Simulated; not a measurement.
# Sr4La4Mg4, a composed functional: a self-consistent calculation at fixed positions

Program: an electronic-structure code (development build), plane waves with its own PAW datasets. The cell is a known structure type with other elements put in, at an estimated volume. It was generated, and needn't be a real material.

## Input

Lengths are in Å, energies in eV and positions fractional. Keys for the starting density, mixing and convergence are left out.

```yaml
crystal:
  lattice:
    - [8.26924, 0.0, 0.0]
    - [0.0, 4.900867, 0.0]
    - [0.0, 0.0, 9.214963]
  atoms:
    - { symbol: Sr, position: [0.01955, 0.25, 0.68067] }
    - { symbol: Sr, position: [0.48045, 0.75, 0.18067] }
    - { symbol: Sr, position: [0.51955, 0.25, 0.81933] }
    - { symbol: Sr, position: [0.98045, 0.75, 0.31933] }
    - { symbol: La, position: [0.27059, 0.25, 0.3856] }
    - { symbol: La, position: [0.22941, 0.75, 0.8856] }
    - { symbol: La, position: [0.77059, 0.25, 0.1144] }
    - { symbol: La, position: [0.72941, 0.75, 0.6144] }
    - { symbol: Mg, position: [0.14414, 0.25, 0.06382] }
    - { symbol: Mg, position: [0.35586, 0.75, 0.56382] }
    - { symbol: Mg, position: [0.64414, 0.25, 0.43618] }
    - { symbol: Mg, position: [0.85586, 0.75, 0.93618] }
kpoints:
  mp_grid: { grid: [2, 4, 2], shift: [0.5, 0.5, 0.0] }
magnetization:
  spin_polarized: false
scf:
  occupations: { method: fermi_dirac }
  lower_state_search: "off"
hamiltonian:
  pseudopotentials: { kind: paw }
  xc:
    exchange: { pbe: { weight: 1.0, kappa: 0.773, mu: 0.2616 } }
    correlation: { pbe: { weight: 1.0, beta: 0.0886 } }
basis:
  ecutwfc: 420
```

## Result

- Free energy: -47083.1371 eV per cell, -3923.5948 eV per atom (its zero depends on the PAW datasets)
- Energy extrapolated to zero smearing: -47082.9414 eV per cell
- Valence electrons: 124
- k-points at the start of the run: 4
- Spin: not polarised

Electrons near each atom are the smooth valence density's integral over a sphere (radii in Å: Sr 1.40, La 1.40, Mg 1.40). The spheres may overlap, only waves up to 11 Å⁻¹ are summed, and the values aren't ionic charges.

| Atom | Electrons |
|---|---|
| Sr 1 | 8.10 |
| Sr 2 | 8.10 |
| Sr 3 | 8.10 |
| Sr 4 | 8.10 |
| La 5 | 8.35 |
| La 6 | 8.35 |
| La 7 | 8.35 |
| La 8 | 8.35 |
| Mg 9 | 9.05 |
| Mg 10 | 9.05 |
| Mg 11 | 9.05 |
| Mg 12 | 9.05 |

Long-wave Fourier components of the smooth valence density, as its integral over the cell times exp(-iG·r), in electrons:

| h k l | d, Å | Re | Im |
|---|---|---|---|
| 1 0 1 | 6.154 | 10.5 | 0.00 |
| 1 0 -1 | 6.154 | 10.5 | 0.00 |
| 0 0 2 | 4.607 | 9.34 | 0.00 |
| 0 1 1 | 4.327 | -6.16 | 0.00 |
| 0 1 -1 | 4.327 | 6.16 | 0.00 |
| 2 0 0 | 4.135 | -6.99 | 0.00 |
| 1 0 2 | 4.025 | 2.84 | 0.00 |
| 1 0 -2 | 4.025 | -2.84 | 0.00 |
| 1 1 1 | 3.834 | -4.93 | 0.00 |
| 1 1 -1 | 3.834 | -4.93 | 0.00 |
| 1 -1 1 | 3.834 | 4.93 | 0.00 |
| 1 -1 -1 | 3.834 | 4.93 | 0.00 |
| 2 0 1 | 3.772 | -3.07 | 0.00 |
| 2 0 -1 | 3.772 | 3.07 | 0.00 |

This state isn't known to be the ground state.
